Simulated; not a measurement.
# Ag2Zr6, PBE: a self-consistent calculation at fixed positions

Program: an electronic-structure code (development build), plane waves with its own PAW datasets. The cell is strained, with displaced atoms. It was generated, and needn't be a real material.

## Input

Lengths are in Å, energies in eV and positions fractional. Keys for the starting density, mixing and convergence are left out.

```yaml
crystal:
  lattice:
    - [4.68046, 0.056864, -0.019975]
    - [0.056864, 4.573041, -0.019657]
    - [-0.034875, -0.034321, 8.142355]
  atoms:
    - { symbol: Ag, position: [0.971051, 0.027383, 0.0063] }
    - { symbol: Ag, position: [0.985467, 0.019916, 0.492619] }
    - { symbol: Zr, position: [0.506008, 0.509411, 0.007998] }
    - { symbol: Zr, position: [0.488328, 0.486825, 0.512514] }
    - { symbol: Zr, position: [0.022956, 0.501811, 0.254414] }
    - { symbol: Zr, position: [0.020257, 0.493625, 0.748316] }
    - { symbol: Zr, position: [0.488061, 0.98797, 0.266543] }
    - { symbol: Zr, position: [0.494533, 0.990777, 0.743296] }
kpoints:
  mp_grid: { grid: [4, 4, 3], shift: [0.5, 0.0, 0.0] }
magnetization:
  spin_polarized: false
scf:
  occupations: { method: fermi_dirac }
  lower_state_search: "off"
hamiltonian:
  pseudopotentials: { kind: paw }
  xc: pbe
basis:
  ecutwfc: 420
```

## Result

- Free energy: -40283.6829 eV per cell, -5035.4604 eV per atom (its zero depends on the PAW datasets)
- Energy extrapolated to zero smearing: -40283.4909 eV per cell
- Valence electrons: 110
- k-points at the start of the run: 24
- Spin: not polarised

Electrons near each atom are the smooth valence density's integral over a sphere (radii in Å: Ag 1.40, Zr 1.40). The spheres may overlap, only waves up to 11 Å⁻¹ are summed, and the values aren't ionic charges.

| Atom | Electrons |
|---|---|
| Ag 1 | 18.15 |
| Ag 2 | 18.21 |
| Zr 3 | 10.07 |
| Zr 4 | 10.20 |
| Zr 5 | 10.04 |
| Zr 6 | 10.04 |
| Zr 7 | 10.06 |
| Zr 8 | 10.06 |

Long-wave Fourier components of the smooth valence density, as its integral over the cell times exp(-iG·r), in electrons:

| h k l | d, Å | Re | Im |
|---|---|---|---|
| 0 0 1 | 8.142 | -1.97 | -1.18 |
| 1 0 0 | 4.679 | 13.8 | 0.64 |
| 0 1 0 | 4.572 | 13.9 | -3.96 |
| 1 0 -1 | 4.072 | 0.92 | 3.91 |
| 0 0 2 | 4.071 | 14.2 | -0.62 |
| 1 0 1 | 4.042 | 0.47 | 0.81 |
| 0 1 -1 | 4.001 | -1.37 | 1.80 |
| 0 1 1 | 3.972 | -0.51 | -1.11 |
| 1 1 0 | 3.311 | 14.0 | 0.09 |
| 1 -1 0 | 3.231 | 12.9 | 9.66 |
| 1 0 -2 | 3.084 | 13.2 | 4.39 |
| 1 1 -1 | 3.080 | 1.23 | 0.15 |
| 1 0 2 | 3.059 | 13.5 | 6.79 |
| 1 1 1 | 3.054 | 1.11 | -1.96 |

This state isn't known to be the ground state.
